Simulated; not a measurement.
# Ba3Bi3C3, PBE: a self-consistent calculation at fixed positions

Program: an electronic-structure code (development build), plane waves with its own PAW datasets. The cell is a known structure type with other elements put in, then strained and with its atoms displaced. It was generated, and needn't be a real material.

## Input

Lengths are in Å, energies in eV and positions fractional. Keys for the starting density, mixing and convergence are left out.

```yaml
crystal:
  lattice:
    - [4.077263, 7.059824, -0.32106]
    - [-4.313945, 7.196473, -0.248845]
    - [-0.042795, -0.194985, 4.784802]
  atoms:
    - { symbol: Ba, position: [0.437925, 0.572388, 0.013522] }
    - { symbol: Ba, position: [0.542086, 0.004639, 0.025948] }
    - { symbol: Ba, position: [0.987395, 0.434004, 0.961757] }
    - { symbol: Bi, position: [0.007478, 0.02773, 0.020568] }
    - { symbol: C, position: [0.245314, 0.991033, 0.499005] }
    - { symbol: C, position: [0.012439, 0.749606, 0.459785] }
    - { symbol: C, position: [0.816641, 0.201179, 0.493559] }
    - { symbol: Bi, position: [0.673581, 0.651916, 0.506977] }
    - { symbol: Bi, position: [0.335984, 0.323038, 0.496306] }
kpoints:
  mp_grid: { grid: [3, 3, 4], shift: [0.0, 0.5, 0.5] }
magnetization:
  spin_polarized: false
scf:
  occupations: { method: fermi_dirac }
  lower_state_search: "off"
hamiltonian:
  pseudopotentials: { kind: paw }
  xc: pbe
basis:
  ecutwfc: 420
```

## Result

- Free energy: -55779.3719 eV per cell, -6197.7080 eV per atom (its zero depends on the PAW datasets)
- Energy extrapolated to zero smearing: -55779.2667 eV per cell
- Valence electrons: 87
- k-points at the start of the run: 18
- Spin: not polarised

Electrons near each atom are the smooth valence density's integral over a sphere (radii in Å: Ba 1.40, Bi 1.40, C 1.06). The spheres may overlap, only waves up to 11 Å⁻¹ are summed, and the values aren't ionic charges.

| Atom | Electrons |
|---|---|
| Ba 1 | 7.38 |
| Ba 2 | 7.37 |
| Ba 3 | 7.41 |
| Bi 4 | 12.65 |
| C 5 | 3.04 |
| C 6 | 2.98 |
| C 7 | 3.03 |
| Bi 8 | 12.96 |
| Bi 9 | 12.91 |

Long-wave Fourier components of the smooth valence density, as its integral over the cell times exp(-iG·r), in electrons:

| h k l | d, Å | Re | Im |
|---|---|---|---|
| 0 1 0 | 7.333 | -2.33 | -2.92 |
| 1 0 0 | 7.118 | -1.56 | -1.16 |
| 1 1 0 | 7.108 | -2.82 | -5.90 |
| 0 0 1 | 4.772 | -3.15 | -2.23 |
| 1 -1 0 | 4.193 | 22.1 | 2.05 |
| 1 2 0 | 4.187 | 22.1 | 1.64 |
| 1 1 -1 | 4.120 | 10.7 | -0.31 |
| 1 0 -1 | 4.073 | 12.0 | -0.90 |
| 2 1 0 | 4.067 | 24.7 | -4.45 |
| 0 1 -1 | 4.046 | 11.9 | 2.08 |
| 0 1 1 | 3.956 | 12.7 | -4.02 |
| 1 0 1 | 3.863 | 10.4 | -0.26 |
| 1 1 1 | 3.821 | 13.8 | -4.53 |
| 0 2 0 | 3.667 | 8.14 | -6.44 |

This state isn't known to be the ground state.
